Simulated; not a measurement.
# O6TaYBa2, r2SCAN: a self-consistent calculation at fixed positions

Program: an electronic-structure code (development build), plane waves with its own PAW datasets. The cell is disordered. It was generated, and needn't be a real material.

## Input

Lengths are in Å, energies in eV and positions fractional. Keys for the starting density, mixing and convergence are left out.

```yaml
crystal:
  lattice:
    - [5.596744, -0.110226, 0.289615]
    - [0.465571, 5.722013, -0.933981]
    - [-0.105937, 0.453281, 4.757905]
  atoms:
    - { symbol: O, position: [0.365121, 0.10719, 0.821895] }
    - { symbol: O, position: [0.255345, 0.782552, 0.755343] }
    - { symbol: O, position: [0.002266, 0.384628, 0.000198] }
    - { symbol: O, position: [0.164828, 0.761967, 0.083241] }
    - { symbol: Ta, position: [0.160026, 0.501661, 0.414458] }
    - { symbol: O, position: [0.64423, 0.230925, 0.934797] }
    - { symbol: O, position: [0.536274, 0.545934, 0.255041] }
    - { symbol: "Y", position: [0.971136, 0.079431, 0.646731] }
    - { symbol: Ba, position: [0.480036, 0.003464, 0.309372] }
    - { symbol: Ba, position: [0.683274, 0.62352, 0.767134] }
kpoints:
  mp_grid: { grid: [3, 3, 4], shift: [0.0, 0.5, 0.5] }
magnetization:
  spin_polarized: false
scf:
  occupations: { method: fermi_dirac, width: 0.1023 }
  lower_state_search: "off"
hamiltonian:
  pseudopotentials: { kind: paw }
  xc: r2scan
basis:
  ecutwfc: 500
```

## Result

- Free energy: -29138.5873 eV per cell, -2913.8587 eV per atom (its zero depends on the PAW datasets)
- Energy extrapolated to zero smearing: -29138.5236 eV per cell
- Valence electrons: 80
- k-points at the start of the run: 18
- Spin: not polarised

Electrons near each atom are the smooth valence density's integral over a sphere (radii in Å: O 0.95, Ta 1.40, Y 1.40, Ba 1.40). The spheres may overlap, only waves up to 11 Å⁻¹ are summed, and the values aren't ionic charges.

| Atom | Electrons |
|---|---|
| O 1 | 5.54 |
| O 2 | 5.62 |
| O 3 | 5.56 |
| O 4 | 5.55 |
| Ta 5 | 10.92 |
| O 6 | 5.51 |
| O 7 | 5.60 |
| Y 8 | 8.98 |
| Ba 9 | 7.54 |
| Ba 10 | 7.54 |

Long-wave Fourier components of the smooth valence density, as the integral over the cell of the density times exp(-iG·r), in electrons:

| h k l | d, Å | Re | Im |
|---|---|---|---|
| 0 1 0 | 5.794 | -4.00 | 0.66 |
| 1 0 0 | 5.595 | -0.33 | -10.6 |
| 0 0 1 | 4.767 | 2.99 | 5.79 |
| 1 1 0 | 4.139 | 3.49 | -2.91 |
| 1 -1 0 | 3.920 | -11.9 | 0.83 |
| 0 1 -1 | 3.814 | -2.68 | -13.0 |
| 1 0 1 | 3.686 | -6.41 | 8.48 |
| 1 0 -1 | 3.574 | 0.51 | -0.77 |
| 0 1 1 | 3.561 | 3.35 | 7.52 |
| 1 1 -1 | 3.168 | -4.52 | -6.40 |
| 1 -1 1 | 3.136 | -2.59 | -7.12 |
| 1 1 1 | 3.084 | 8.74 | 0.87 |
| 1 -1 -1 | 2.930 | -13.5 | -12.0 |
| 0 2 0 | 2.897 | 4.51 | -8.64 |

This state isn't known to be the ground state.
